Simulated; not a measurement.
# LuRu2Si2, PBE: a self-consistent calculation at fixed positions

Program: an electronic-structure code (development build), plane waves with its own PAW datasets. The cell matches entry 1521571 of the Crystallography Open Database, at 1.047 times its volume per atom.

## Input

Lengths are in Å, energies in eV and positions fractional. Keys for the starting density, mixing and convergence are left out.

```yaml
crystal:
  lattice:
    - [-2.09732629, 2.09732629, 4.77800476]
    - [2.09732629, -2.09732629, 4.77800476]
    - [2.09732629, 2.09732629, -4.77800476]
  atoms:
    - { symbol: Lu, position: [0.0, 0.0, 0.0] }
    - { symbol: Ru, position: [0.75, 0.25, 0.5] }
    - { symbol: Ru, position: [0.25, 0.75, 0.5] }
    - { symbol: Si, position: [0.278, 0.278, 0.0] }
    - { symbol: Si, position: [0.722, 0.722, 0.0] }
kpoints:
  mp_grid: { grid: [5, 5, 6], shift: [0.5, 0.5, 0.0] }
magnetization:
  spin_polarized: true
scf:
  occupations: { method: fermi_dirac }
hamiltonian:
  pseudopotentials: { kind: paw }
  xc: pbe
basis:
  ecutwfc: 420
```

## Result

- Free energy: -27758.4083 eV per cell, -5551.6817 eV per atom (its zero depends on the PAW datasets)
- Energy extrapolated to zero smearing: -27758.3315 eV per cell
- Valence electrons: 65
- k-points at the start of the run: 48
- Spin: collinear, with every site's spin moment under 0.01 μB

Electrons near each atom are the smooth valence density's integral over a sphere (radii in Å: Lu 1.40, Ru 1.40, Si 1.40). The spheres may overlap, only waves up to 11 Å⁻¹ are summed, and the values aren't ionic charges.

| Atom | Electrons |
|---|---|
| Lu 1 | 22.88 |
| Ru 2 | 16.21 |
| Ru 3 | 16.21 |
| Si 4 | 5.25 |
| Si 5 | 5.25 |

Long-wave Fourier components of the smooth valence density, as its integral over the cell times exp(-iG·r), in electrons:

| h k l | d, Å | Re | Im |
|---|---|---|---|
| 1 1 -1 | 4.778 | -9.61 | 0.00 |
| 0 1 -1 | 3.841 | 18.8 | 0.00 |
| 1 0 0 | 3.841 | 18.8 | 0.00 |
| 0 1 0 | 3.841 | 18.8 | 0.00 |
| 1 0 -1 | 3.841 | 18.8 | 0.00 |
| 0 0 1 | 2.966 | -0.19 | 0.00 |
| 1 -1 0 | 2.966 | -0.18 | 0.00 |
| 1 2 -2 | 2.537 | 15.9 | 0.00 |
| 1 2 -1 | 2.537 | 15.9 | 0.00 |
| 2 1 -1 | 2.537 | 15.9 | 0.00 |
| 2 1 -2 | 2.537 | 15.9 | 0.00 |
| 1 1 0 | 2.520 | 30.4 | 0.00 |
| 0 2 -1 | 2.520 | 30.4 | 0.00 |
| 1 1 -2 | 2.520 | 30.4 | 0.00 |

This state isn't known to be the ground state.
